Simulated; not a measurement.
# O6NbLaBa2, a composed functional +U: a self-consistent calculation at fixed positions

Program: an electronic-structure code (development build), plane waves with its own PAW datasets. The cell is strained, with displaced atoms. It was generated, and needn't be a real material.

## Input

Lengths are in Å, energies in eV and positions fractional. Keys for the starting density, mixing and convergence are left out.

```yaml
crystal:
  lattice:
    - [3.022572, 2.983176, 4.234597]
    - [2.917651, -2.977211, 4.304667]
    - [3.293473, 3.083048, -4.460406]
  atoms:
    - { symbol: O, position: [0.280112, 0.584582, 0.298625] }
    - { symbol: O, position: [0.724109, 0.415694, 0.70136] }
    - { symbol: Nb, position: [0.494557, 0.499972, 0.996666] }
    - { symbol: La, position: [0.998175, 0.504099, 0.50228] }
    - { symbol: Ba, position: [0.748944, 0.998665, 0.245034] }
    - { symbol: Ba, position: [0.25135, 0.002224, 0.75846] }
    - { symbol: O, position: [0.262941, 0.967942, 0.189839] }
    - { symbol: O, position: [0.229779, 0.531344, 0.806798] }
    - { symbol: O, position: [0.731325, 0.028448, 0.803182] }
    - { symbol: O, position: [0.763436, 0.472341, 0.196689] }
kpoints:
  mp_grid: { grid: [4, 4, 4], shift: [0.0, 0.0, 0.5] }
magnetization:
  spin_polarized: false
scf:
  occupations: { method: fermi_dirac }
  lower_state_search: "off"
hamiltonian:
  pseudopotentials: { kind: paw }
  xc: { exchange: { b88: 0.12, rpbe: 0.88 }, correlation: pbe }
  hubbard:
    projectors: all-electron-ortho-atomic
    sites: [{ species: La, l: d, u_eff: 7.97 }]
basis:
  ecutwfc: 420
```

## Result

- Free energy: -26166.9312 eV per cell, -2616.6931 eV per atom (its zero depends on the PAW datasets)
- Energy extrapolated to zero smearing: -26166.9312 eV per cell
- Valence electrons: 80
- k-points at the start of the run: 32
- Spin: not polarised

Electrons near each atom are the smooth valence density's integral over a sphere (radii in Å: O 0.95, Nb 1.40, La 1.40, Ba 1.40). The spheres may overlap, only waves up to 11 Å⁻¹ are summed, and the values aren't ionic charges.

| Atom | Electrons |
|---|---|
| O 1 | 5.73 |
| O 2 | 5.73 |
| Nb 3 | 11.99 |
| La 4 | 8.35 |
| Ba 5 | 7.38 |
| Ba 6 | 7.38 |
| O 7 | 5.76 |
| O 8 | 5.74 |
| O 9 | 5.77 |
| O 10 | 5.71 |

Eigenvalues of the Hubbard occupation matrices (for one spin):

- La 4 5d: 0.09 0.10 0.11 0.18 0.21

Long-wave Fourier components of the smooth valence density, as the integral over the cell of the density times exp(-iG·r), in electrons:

| h k l | d, Å | Re | Im |
|---|---|---|---|
| 0 0 1 | 5.184 | 7.46 | 0.33 |
| 0 1 -1 | 4.963 | -4.53 | 0.09 |
| 1 1 0 | 4.919 | 11.5 | 0.34 |
| 1 0 0 | 4.863 | -4.45 | -0.19 |
| 1 0 1 | 4.370 | -13.6 | -0.80 |
| 1 1 -1 | 4.342 | 15.0 | 0.47 |
| 0 1 0 | 4.225 | -13.3 | 0.38 |
| 0 1 -2 | 3.169 | -9.45 | 0.48 |
| 1 1 1 | 3.100 | 6.33 | -0.35 |
| 1 0 -1 | 3.063 | -8.93 | -0.69 |
| 2 1 0 | 2.998 | -11.8 | -0.73 |
| 1 2 -1 | 2.995 | -12.1 | 0.00 |
| 1 -1 1 | 2.978 | 8.28 | -0.18 |
| 1 0 2 | 2.703 | 4.00 | -0.91 |

This state isn't known to be the ground state.
